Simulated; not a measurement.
# GePdSe4Cd, PBE with spin-orbit coupling: a self-consistent calculation at fixed positions

Program: an electronic-structure code (development build), plane waves with its own PAW datasets. The cell is a crystal's, with a point defect. It was generated, and needn't be a real material.

## Input

Lengths are in Å, energies in eV and positions fractional. Keys for the starting density, mixing and convergence are left out.

```yaml
crystal:
  lattice:
    - [-0.055332, 5.661378, -0.049664]
    - [5.529861, -0.055332, -0.089102]
    - [2.822932, 2.850773, -5.505646]
  atoms:
    - { symbol: Ge, position: [0.564406, 0.521279, 0.95544] }
    - { symbol: Pd, position: [0.223508, 0.732651, 0.521238], spin: 1, spin_axis: [0.41439, 0.41847, -0.80819] }
    - { symbol: Se, position: [0.433767, 0.369081, 0.75197] }
    - { symbol: Se, position: [0.593228, 0.110892, 0.274928] }
    - { symbol: Se, position: [0.866677, 0.923578, 0.673315] }
    - { symbol: Se, position: [0.113738, 0.565533, 0.277268] }
    - { symbol: Cd, position: [0.979311, 0.927185, 0.032492] }
kpoints:
  mp_grid: { grid: [4, 4, 4], shift: [0.0, 0.5, 0.0] }
magnetization:
  noncollinear: true
  spin_orbit: true
scf:
  occupations: { method: fermi_dirac }
hamiltonian:
  pseudopotentials: { kind: paw_fr }
  xc: pbe
total_charge: -1
basis:
  ecutwfc: 420
```

## Result

- Free energy: -41395.6016 eV per cell, -5913.6574 eV per atom (its zero depends on the PAW datasets)
- Energy extrapolated to zero smearing: -41395.5270 eV per cell
- Valence electrons: 117
- k-points at the start of the run: 64
- Spin: spinor wavefunctions, with every site's spin moment under 0.01 μB

Electrons near each atom are the smooth valence density's integral over a sphere (radii in Å: Ge 1.40, Pd 1.40, Se 1.40, Cd 1.40). The spheres may overlap, only waves up to 11 Å⁻¹ are summed, and the values aren't ionic charges.

| Atom | Electrons |
|---|---|
| Ge 1 | 13.27 |
| Pd 2 | 17.53 |
| Se 3 | 15.19 |
| Se 4 | 15.20 |
| Se 5 | 15.25 |
| Se 6 | 15.17 |
| Cd 7 | 18.84 |

Long-wave Fourier components of the smooth valence density, as its integral over the cell times exp(-iG·r), in electrons:

| h k l | d, Å | Re | Im |
|---|---|---|---|
| 0 0 1 | 5.434 | 2.34 | 0.66 |
| 1 0 1 | 5.057 | -4.60 | 7.61 |
| 0 1 1 | 4.992 | 0.26 | -11.9 |
| 1 0 0 | 4.983 | 3.98 | -4.90 |
| 0 1 0 | 4.864 | 2.54 | 17.0 |
| 1 -1 0 | 3.995 | 10.2 | -7.00 |
| 1 1 1 | 3.915 | 11.6 | 7.50 |
| 1 -1 -1 | 3.235 | 30.4 | -48.7 |
| 1 1 2 | 3.231 | 40.4 | -39.2 |
| 1 -1 1 | 3.203 | 36.1 | 31.5 |
| 1 1 0 | 3.125 | 30.0 | 48.1 |
| 1 0 2 | 3.076 | 16.5 | -22.6 |
| 0 1 2 | 3.075 | 15.2 | 7.08 |
| 1 0 -1 | 3.026 | 2.28 | 20.8 |

This state isn't known to be the ground state.
